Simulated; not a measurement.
# NdGa3, PBE0: a self-consistent calculation at fixed positions

Program: an electronic-structure code (development build), plane waves with its own PAW datasets. The cell is a known structure type with other elements put in, at an estimated volume. It was generated, and needn't be a real material.

## Input

Lengths are in Å, energies in eV and positions fractional. Keys for the starting density, mixing and convergence are left out.

```yaml
crystal:
  lattice:
    - [4.282648, 0.0, 0.0]
    - [0.0, 4.282648, 0.0]
    - [0.0, 0.0, 4.282648]
  atoms:
    - { symbol: Nd, position: [0.0, 0.0, 0.0] }
    - { symbol: Ga, position: [0.0, 0.5, 0.5] }
    - { symbol: Ga, position: [0.5, 0.0, 0.5] }
    - { symbol: Ga, position: [0.5, 0.5, 0.0] }
kpoints:
  mp_grid: { grid: [3, 3, 3], shift: [0, 0, 0] }
magnetization:
  spin_polarized: false
scf:
  occupations: { method: fermi_dirac }
hamiltonian:
  pseudopotentials: { kind: paw }
  xc: pbe0
basis:
  ecutwfc: 420
```

## Result

The hybrid ran on the mesh above. Its free energy and density were then corrected to a 4×4×4 mesh, by adding the change that a PBE run showed between the two meshes.

- Free energy: -18681.3445 eV per cell, -4670.3361 eV per atom (its zero depends on the PAW datasets)
- Valence electrons: 53
- Spin: not polarised

Electrons near each atom are the smooth valence density's integral over a sphere (radii in Å: Nd 1.40, Ga 1.40). The spheres may overlap, only waves up to 11 Å⁻¹ are summed, and the values aren't ionic charges.

| Atom | Electrons |
|---|---|
| Nd 1 | 11.68 |
| Ga 2 | 12.00 |
| Ga 3 | 11.98 |
| Ga 4 | 12.01 |

Long-wave Fourier components of the smooth valence density, as its integral over the cell times exp(-iG·r), in electrons:

| h k l | d, Å | Re | Im |
|---|---|---|---|
| 0 0 1 | 4.283 | -1.31 | 0.00 |
| 0 1 0 | 4.283 | -1.34 | 0.00 |
| 1 0 0 | 4.283 | -1.30 | 0.00 |
| 0 1 1 | 3.028 | -2.59 | 0.00 |
| 0 1 -1 | 3.028 | -2.59 | 0.00 |
| 1 0 1 | 3.028 | -2.62 | 0.00 |
| 1 0 -1 | 3.028 | -2.62 | 0.00 |
| 1 1 0 | 3.028 | -2.59 | 0.00 |
| 1 -1 0 | 3.028 | -2.59 | 0.00 |
| 1 1 1 | 2.473 | 29.0 | 0.00 |
| 1 1 -1 | 2.473 | 29.0 | 0.00 |
| 1 -1 1 | 2.473 | 29.0 | 0.00 |
| 1 -1 -1 | 2.473 | 29.0 | 0.00 |
| 0 0 2 | 2.141 | 25.5 | 0.00 |

This state isn't known to be the ground state.
